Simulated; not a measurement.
# Mn2Cl2Ni5As, a composed functional: a self-consistent calculation at fixed positions

Program: an electronic-structure code (development build), plane waves with its own PAW datasets. The cell is a stack of two films. It was generated, and needn't be a real material.

## Input

Lengths are in Å, energies in eV and positions fractional. Keys for the starting density, mixing and convergence are left out.

```yaml
crystal:
  lattice:
    - [6.241765, -0.020891, 0.007858]
    - [-0.011988, 3.607024, 0.004511]
    - [0.008781, 0.008784, 6.982482]
  atoms:
    - { symbol: Mn, position: [0.961314, 0.856711, 0.291501] }
    - { symbol: Cl, position: [0.796387, 0.33217, 0.087799] }
    - { symbol: Cl, position: [0.297628, 0.865419, 0.11256] }
    - { symbol: Ni, position: [0.407343, 0.880645, 0.862533] }
    - { symbol: Ni, position: [0.403705, 0.362676, 0.616409] }
    - { symbol: Ni, position: [0.846097, 0.841628, 0.852926] }
    - { symbol: Ni, position: [0.849767, 0.32552, 0.602366] }
    - { symbol: Ni, position: [0.13503, 0.848317, 0.597363] }
    - { symbol: As, position: [0.617436, 0.871659, 0.605201] }
    - { symbol: Mn, position: [0.129888, 0.351732, 0.881789] }
kpoints:
  mp_grid: { grid: [3, 5, 3], shift: [0.0, 0.0, 0.5] }
magnetization:
  spin_polarized: false
scf:
  occupations: { method: gaussian, width: 0.0221 }
  lower_state_search: "off"
hamiltonian:
  pseudopotentials: { kind: paw }
  xc:
    exchange: { pbe: { weight: 1.0, kappa: 0.613, mu: 0.2509 } }
    correlation: pbe
basis:
  ecutwfc: 420
```

## Result

- Free energy: -44083.4029 eV per cell, -4408.3403 eV per atom (its zero depends on the PAW datasets)
- Energy extrapolated to zero smearing: -44083.3994 eV per cell
- Valence electrons: 149
- k-points at the start of the run: 23
- Spin: not polarised

Electrons near each atom are the smooth valence density's integral over a sphere (radii in Å: Mn 1.40, Cl 1.28, Ni 1.38, As 1.40). The spheres may overlap, only waves up to 11 Å⁻¹ are summed, and the values aren't ionic charges.

| Atom | Electrons |
|---|---|
| Mn 1 | 14.18 |
| Cl 2 | 6.26 |
| Cl 3 | 6.60 |
| Ni 4 | 18.54 |
| Ni 5 | 17.97 |
| Ni 6 | 17.87 |
| Ni 7 | 17.87 |
| Ni 8 | 17.71 |
| As 9 | 14.77 |
| Mn 10 | 14.51 |

Long-wave Fourier components of the smooth valence density, as its integral over the cell times exp(-iG·r), in electrons:

| h k l | d, Å | Re | Im |
|---|---|---|---|
| 0 0 1 | 6.982 | -13.3 | 55.0 |
| 1 0 0 | 6.242 | 15.1 | -1.58 |
| 1 0 1 | 4.659 | 5.78 | -16.7 |
| 1 0 -1 | 4.648 | -3.82 | 6.01 |
| 0 1 0 | 3.607 | 19.7 | 17.3 |
| 0 0 2 | 3.491 | 0.45 | -15.1 |
| 0 1 1 | 3.208 | 5.55 | 8.33 |
| 0 1 -1 | 3.201 | 3.79 | 5.10 |
| 1 -1 0 | 3.132 | -0.12 | -1.06 |
| 2 0 0 | 3.121 | 3.13 | 26.2 |
| 1 1 0 | 3.114 | 0.96 | 4.26 |
| 1 0 2 | 3.050 | -3.43 | 7.58 |
| 1 0 -2 | 3.044 | -8.50 | -14.1 |
| 1 -1 -1 | 2.859 | 10.2 | 15.7 |

This state isn't known to be the ground state.
